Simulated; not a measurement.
# Lu2I2O2, r2SCAN: a self-consistent calculation at fixed positions

Program: an electronic-structure code (development build), plane waves with its own PAW datasets. The cell is strained, with displaced atoms. It was generated, and needn't be a real material.

## Input

Lengths are in Å, energies in eV and positions fractional. Keys for the starting density, mixing and convergence are left out.

```yaml
crystal:
  lattice:
    - [3.680858, -0.029812, -0.103044]
    - [-0.029812, 3.758034, 0.097525]
    - [-0.2454, 0.232255, 9.068045]
  atoms:
    - { symbol: Lu, position: [0.719252, 0.732359, 0.383451] }
    - { symbol: Lu, position: [0.255001, 0.254768, 0.60954] }
    - { symbol: I, position: [0.249106, 0.269031, 0.172748] }
    - { symbol: I, position: [0.759695, 0.680411, 0.818826] }
    - { symbol: O, position: [0.785126, 0.2373, 0.488224] }
    - { symbol: O, position: [0.222023, 0.743242, 0.481526] }
kpoints:
  mp_grid: { grid: [5, 5, 2], shift: [0.5, 0.0, 0.0] }
magnetization:
  spin_polarized: false
scf:
  occupations: { method: cold, width: 0.0183 }
  lower_state_search: "off"
hamiltonian:
  pseudopotentials: { kind: paw }
  xc: r2scan
basis:
  ecutwfc: 500
```

## Result

- Free energy: -45691.7757 eV per cell, -7615.2960 eV per atom (its zero depends on the PAW datasets)
- Energy extrapolated to zero smearing: -45691.7757 eV per cell
- Valence electrons: 96
- k-points at the start of the run: 26
- Spin: not polarised

Electrons near each atom are the smooth valence density's integral over a sphere (radii in Å: Lu 1.40, I 1.40, O 0.95). The spheres may overlap, only waves up to 11 Å⁻¹ are summed, and the values aren't ionic charges.

| Atom | Electrons |
|---|---|
| Lu 1 | 23.42 |
| Lu 2 | 23.20 |
| I 3 | 15.21 |
| I 4 | 15.19 |
| O 5 | 5.92 |
| O 6 | 5.92 |

Long-wave Fourier components of the smooth valence density, as its integral over the cell times exp(-iG·r), in electrons:

| h k l | d, Å | Re | Im |
|---|---|---|---|
| 0 0 1 | 9.049 | -33.4 | -1.58 |
| 0 0 2 | 4.524 | 0.70 | 1.45 |
| 0 1 0 | 3.754 | -9.05 | -1.14 |
| 1 0 0 | 3.676 | -1.52 | -0.41 |
| 0 1 1 | 3.532 | 3.98 | -2.59 |
| 1 0 -1 | 3.473 | -1.81 | -2.19 |
| 0 1 -1 | 3.407 | -5.78 | 1.79 |
| 1 0 1 | 3.343 | 4.86 | 2.59 |
| 0 0 3 | 3.016 | -10.3 | -3.00 |
| 0 1 2 | 2.964 | -45.8 | -5.43 |
| 1 0 -2 | 2.932 | 49.5 | -0.33 |
| 0 1 -2 | 2.819 | 50.7 | 1.69 |
| 1 0 2 | 2.780 | -45.9 | -4.14 |
| 1 -1 0 | 2.645 | 40.4 | -1.19 |

This state isn't known to be the ground state.
